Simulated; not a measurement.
# Au4S8Na4, a composed functional: a self-consistent calculation at fixed positions

Program: an electronic-structure code (development build), plane waves with its own PAW datasets. The cell is a known structure type with other elements put in, then strained and with its atoms displaced. It was generated, and needn't be a real material.

## Input

Lengths are in Å, energies in eV and positions fractional. Keys for the starting density, mixing and convergence are left out.

```yaml
crystal:
  lattice:
    - [6.80133, 0.032615, 0.013702]
    - [0.039067, 8.27666, 0.002376]
    - [-1.705721, -0.0064, 6.412937]
  atoms:
    - { symbol: Au, position: [0.204313, 0.638668, 0.999384] }
    - { symbol: Au, position: [0.778522, 0.129575, 0.486174] }
    - { symbol: Au, position: [0.781299, 0.37374, 0.992146] }
    - { symbol: Au, position: [0.203556, 0.859438, 0.50343] }
    - { symbol: S, position: [0.416117, 0.834126, 0.252877] }
    - { symbol: S, position: [0.589908, 0.333278, 0.256764] }
    - { symbol: S, position: [0.598902, 0.164271, 0.752876] }
    - { symbol: S, position: [0.425834, 0.668908, 0.752711] }
    - { symbol: Na, position: [0.266745, 0.372299, 0.479566] }
    - { symbol: Na, position: [0.723917, 0.855373, 0.007799] }
    - { symbol: Na, position: [0.722171, 0.640802, 0.508264] }
    - { symbol: Na, position: [0.282493, 0.135468, 0.98729] }
    - { symbol: S, position: [0.979654, 0.571367, 0.211075] }
    - { symbol: S, position: [0.010967, 0.078652, 0.288335] }
    - { symbol: S, position: [0.01955, 0.419152, 0.784066] }
    - { symbol: S, position: [0.984309, 0.926698, 0.713916] }
kpoints:
  mp_grid: { grid: [3, 2, 3], shift: [0.5, 0.5, 0.0] }
magnetization:
  spin_polarized: false
scf:
  occupations: { method: fermi_dirac }
  lower_state_search: "off"
hamiltonian:
  pseudopotentials: { kind: paw }
  xc:
    exchange: { pbe: { weight: 1.0, kappa: 1.2, mu: 0.1296 } }
    correlation: { pbe: { weight: 1.0, beta: 0.0475 } }
basis:
  ecutwfc: 420
```

## Result

- Free energy: -65091.0942 eV per cell, -4068.1934 eV per atom (its zero depends on the PAW datasets)
- Energy extrapolated to zero smearing: -65091.0911 eV per cell
- Valence electrons: 160
- k-points at the start of the run: 9
- Spin: not polarised

Electrons near each atom are the smooth valence density's integral over a sphere (radii in Å: Au 1.40, S 1.32, Na 1.40). The spheres may overlap, only waves up to 11 Å⁻¹ are summed, and the values aren't ionic charges.

| Atom | Electrons |
|---|---|
| Au 1 | 17.84 |
| Au 2 | 17.97 |
| Au 3 | 17.90 |
| Au 4 | 17.88 |
| S 5 | 5.22 |
| S 6 | 5.27 |
| S 7 | 5.27 |
| S 8 | 5.22 |
| Na 9 | 8.21 |
| Na 10 | 8.23 |
| Na 11 | 8.23 |
| Na 12 | 8.21 |
| S 13 | 5.32 |
| S 14 | 5.29 |
| S 15 | 5.25 |
| S 16 | 5.30 |

Long-wave Fourier components of the smooth valence density, as its integral over the cell times exp(-iG·r), in electrons:

| h k l | d, Å | Re | Im |
|---|---|---|---|
| 0 1 0 | 8.276 | -0.71 | 2.13 |
| 1 0 0 | 6.576 | 13.5 | 1.80 |
| 0 0 1 | 6.416 | -0.08 | -0.51 |
| 1 0 -1 | 5.321 | -0.90 | -0.03 |
| 1 1 0 | 5.172 | 29.1 | 1.85 |
| 1 -1 0 | 5.125 | -30.1 | -1.34 |
| 0 1 1 | 5.072 | -26.4 | -0.35 |
| 0 1 -1 | 5.070 | -24.2 | 0.49 |
| 1 1 -1 | 4.490 | -13.9 | -2.32 |
| 1 -1 -1 | 4.461 | -12.3 | -3.05 |
| 0 2 0 | 4.138 | -9.58 | 0.07 |
| 1 0 1 | 4.099 | 0.01 | 0.04 |
| 1 1 1 | 3.683 | -16.7 | -2.06 |
| 1 -1 1 | 3.664 | -15.5 | -2.85 |

This state isn't known to be the ground state.
